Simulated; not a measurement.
# Zr2Br8, r2SCAN with spin-orbit coupling: a self-consistent calculation at fixed positions

Program: an electronic-structure code (development build), plane waves with its own PAW datasets. The cell is a known structure type with other elements put in, at an estimated volume. It was generated, and needn't be a real material.

## Input

Lengths are in Å, energies in eV and positions fractional. Keys for the starting density, mixing and convergence are left out.

```yaml
crystal:
  lattice:
    - [-4.320952, 4.320952, 3.852619]
    - [4.320952, -4.320952, 3.852619]
    - [4.320952, 4.320952, -3.852619]
  atoms:
    - { symbol: Zr, position: [0.125, 0.875, 0.25] }
    - { symbol: Zr, position: [0.875, 0.125, 0.75] }
    - { symbol: Br, position: [0.357, 0.796, 0.561] }
    - { symbol: Br, position: [0.796, 0.735, 0.439] }
    - { symbol: Br, position: [0.735, 0.796, 0.939] }
    - { symbol: Br, position: [0.796, 0.357, 0.061] }
    - { symbol: Br, position: [0.643, 0.204, 0.439] }
    - { symbol: Br, position: [0.204, 0.643, 0.939] }
    - { symbol: Br, position: [0.265, 0.204, 0.061] }
    - { symbol: Br, position: [0.204, 0.265, 0.561] }
kpoints:
  mp_grid: { grid: [3, 3, 3], shift: [0.0, 0.0, 0.0] }
magnetization:
  noncollinear: true
  spin_orbit: true
scf:
  occupations: { method: fermi_dirac }
hamiltonian:
  pseudopotentials: { kind: paw_fr }
  xc: r2scan
basis:
  ecutwfc: 500
```

## Result

- Free energy: -30709.8209 eV per cell, -3070.9821 eV per atom (its zero depends on the PAW datasets)
- Energy extrapolated to zero smearing: -30709.8208 eV per cell
- Valence electrons: 80
- k-points at the start of the run: 6
- Spin: spinor wavefunctions, with every site's spin moment under 0.01 μB

Electrons near each atom are the smooth valence density's integral over a sphere (radii in Å: Zr 1.40, Br 1.40). The spheres may overlap, only waves up to 11 Å⁻¹ are summed, and the values aren't ionic charges.

| Atom | Electrons |
|---|---|
| Zr 1 | 9.58 |
| Zr 2 | 9.58 |
| Br 3 | 6.09 |
| Br 4 | 6.09 |
| Br 5 | 6.09 |
| Br 6 | 6.09 |
| Br 7 | 6.09 |
| Br 8 | 6.09 |
| Br 9 | 6.09 |
| Br 10 | 6.09 |

Long-wave Fourier components of the smooth valence density, as the integral over the cell of the density times exp(-iG·r), in electrons:

| h k l | d, Å | Re | Im |
|---|---|---|---|
| 0 1 0 | 5.751 | 11.5 | 0.00 |
| 0 1 -1 | 5.751 | -11.5 | 0.00 |
| 1 0 0 | 5.751 | 11.5 | 0.00 |
| 1 0 -1 | 5.751 | 11.5 | 0.00 |
| 1 -1 1 | 4.321 | -20.5 | 0.00 |
| 1 -1 -1 | 4.321 | 20.5 | 0.00 |
| 0 1 1 | 3.455 | 1.25 | 0.00 |
| 0 1 -2 | 3.455 | -1.25 | 0.00 |
| 1 0 1 | 3.455 | -1.25 | 0.00 |
| 1 0 -2 | 3.455 | -1.25 | 0.00 |
| 1 -2 0 | 3.455 | -1.25 | 0.00 |
| 1 -2 1 | 3.455 | -1.25 | 0.00 |
| 2 -1 0 | 3.455 | -1.25 | 0.00 |
| 2 -1 -1 | 3.455 | 1.25 | 0.00 |

This state isn't known to be the ground state.
